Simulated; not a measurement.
# TeTm2B2, r2SCAN: a self-consistent calculation at fixed positions

Program: an electronic-structure code (development build), plane waves with its own PAW datasets. The cell is a known structure type with other elements put in, at an estimated volume. It was generated, and needn't be a real material.

## Input

Lengths are in Å, energies in eV and positions fractional. Keys for the starting density, mixing and convergence are left out.

```yaml
crystal:
  lattice:
    - [0.0, 3.8290281, 0.0]
    - [3.8290281, 0.0, 0.0]
    - [1.91451405, 1.91451405, -6.07276669]
  atoms:
    - { symbol: Te, position: [0.0, 0.0, 0.0] }
    - { symbol: Tm, position: [0.34138, 0.34138, 0.31724], spin: 2.0 }
    - { symbol: Tm, position: [0.65862, 0.65862, 0.68276], spin: 2.0 }
    - { symbol: B, position: [0.25, 0.75, 0.5] }
    - { symbol: B, position: [0.75, 0.25, 0.5] }
kpoints:
  mp_grid: { grid: [5, 5, 3], shift: [0.0, 0.0, 0.0] }
magnetization:
  spin_polarized: true
  magnetic_field: 3.95
scf:
  occupations: { method: fermi_dirac, width: 0.02 }
hamiltonian:
  pseudopotentials: { kind: paw }
  xc: r2scan
basis:
  ecutwfc: 500
```

## Result

- Free energy: -33151.0020 eV per cell, -6630.2004 eV per atom (its zero depends on the PAW datasets)
- Energy extrapolated to zero smearing: -33150.9999 eV per cell
- Valence electrons: 68
- k-points at the start of the run: 38 (the crystal's symmetry wasn't imposed)
- Spin: collinear
- Total spin moment of the cell: about 3.4 μB

Electrons near each atom are the smooth valence density's integral over a sphere (radii in Å: Te 1.40, Tm 1.40, B 1.15). The spheres may overlap, only waves up to 11 Å⁻¹ are summed, and the values aren't ionic charges. The spin moments are the program's own, from other spheres that don't overlap.

| Atom | Electrons | Spin moment, μB |
|---|---|---|
| Te 1 | 14.11 | -0.06 |
| Tm 2 | 21.29 | 1.79 |
| Tm 3 | 21.29 | 1.79 |
| B 4 | 2.95 | -0.04 |
| B 5 | 2.95 | -0.04 |

Long-wave Fourier components of the smooth valence density, as its integral over the cell times exp(-iG·r), in electrons:

| h k l | d, Å | Re | Im |
|---|---|---|---|
| 0 0 1 | 6.073 | -8.21 | 0.00 |
| 0 1 0 | 3.652 | -7.82 | 0.00 |
| 0 1 1 | 3.652 | -7.82 | 0.00 |
| 1 0 0 | 3.652 | -7.82 | 0.00 |
| 1 0 1 | 3.652 | -7.82 | 0.00 |
| 0 0 2 | 3.036 | -8.47 | 0.00 |
| 0 1 2 | 2.782 | 38.3 | 0.00 |
| 0 1 -1 | 2.782 | 38.3 | 0.00 |
| 1 0 2 | 2.782 | 38.3 | 0.00 |
| 1 0 -1 | 2.782 | 38.3 | 0.00 |
| 1 1 1 | 2.708 | 35.4 | 0.00 |
| 1 -1 0 | 2.708 | 35.4 | 0.00 |
| 1 1 0 | 2.473 | -1.70 | 0.00 |
| 1 1 2 | 2.473 | -1.70 | 0.00 |

This state isn't known to be the ground state. An open f shell has many self-consistent states, and a run often ends in a higher one.
